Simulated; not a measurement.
# ZrCo3B2, r2SCAN +U: a self-consistent calculation at fixed positions

Program: an electronic-structure code (development build), plane waves with its own PAW datasets. The cell is strained, with displaced atoms. It was generated, and needn't be a real material.

## Input

Lengths are in Å, energies in eV and positions fractional. Keys for the starting density, mixing and convergence are left out.

```yaml
crystal:
  lattice:
    - [2.476261, 4.28343, 0.001589]
    - [-2.469711, 4.279648, 0.005208]
    - [-0.002265, 0.002455, 3.101356]
  atoms:
    - { symbol: Zr, position: [0.972649, 0.027478, 0.007174] }
    - { symbol: Co, position: [0.491959, 0.506895, 0.486687] }
    - { symbol: Co, position: [0.486476, 0.016445, 0.500293] }
    - { symbol: Co, position: [0.008419, 0.498305, 0.478879] }
    - { symbol: B, position: [0.324993, 0.336024, 0.976419] }
    - { symbol: B, position: [0.661637, 0.666521, 0.984661] }
kpoints:
  mp_grid: { grid: [4, 4, 6], shift: [0.5, 0.0, 0.5] }
magnetization:
  spin_polarized: false
scf:
  occupations: { method: fermi_dirac, width: 0.063 }
  lower_state_search: "off"
hamiltonian:
  pseudopotentials: { kind: paw }
  xc: r2scan
  hubbard: { projectors: atomic, sites: [{ species: Co, l: d, u_eff: 5.5 }] }
basis:
  ecutwfc: 500
```

## Result

- Free energy: -19894.5886 eV per cell, -3315.7648 eV per atom (its zero depends on the PAW datasets)
- Energy extrapolated to zero smearing: -19894.5683 eV per cell
- Valence electrons: 69
- k-points at the start of the run: 48
- Spin: not polarised

Electrons near each atom are the smooth valence density's integral over a sphere (radii in Å: Zr 1.40, Co 1.39, B 1.15). The spheres may overlap, only waves up to 11 Å⁻¹ are summed, and the values aren't ionic charges.

| Atom | Electrons |
|---|---|
| Zr 1 | 9.83 |
| Co 2 | 17.47 |
| Co 3 | 17.47 |
| Co 4 | 17.48 |
| B 5 | 2.97 |
| B 6 | 2.83 |

Eigenvalues of the Hubbard occupation matrices (for one spin):

- Co 2 3d: 0.73 0.81 0.86 0.92 0.92
- Co 3 3d: 0.73 0.81 0.86 0.92 0.92
- Co 4 3d: 0.72 0.81 0.86 0.92 0.93

Long-wave Fourier components of the smooth valence density, as its integral over the cell times exp(-iG·r), in electrons:

| h k l | d, Å | Re | Im |
|---|---|---|---|
| 1 0 0 | 4.286 | -8.54 | -1.45 |
| 1 1 0 | 4.282 | -8.49 | 0.92 |
| 0 1 0 | 4.280 | -8.72 | -2.44 |
| 0 0 1 | 3.101 | -29.8 | -2.69 |
| 0 1 1 | 2.514 | 15.0 | 2.20 |
| 1 1 1 | 2.514 | 15.1 | -0.61 |
| 1 0 -1 | 2.513 | 15.1 | 3.83 |
| 1 0 1 | 2.512 | 15.0 | 1.98 |
| 1 1 -1 | 2.510 | 15.0 | -1.00 |
| 0 1 -1 | 2.509 | 14.9 | -2.15 |
| 2 1 0 | 2.474 | -5.14 | 2.10 |
| 1 -1 0 | 2.473 | -5.21 | 1.27 |
| 1 2 0 | 2.471 | -5.08 | 0.72 |
| 2 0 0 | 2.143 | 32.9 | 2.80 |

This state isn't known to be the ground state.
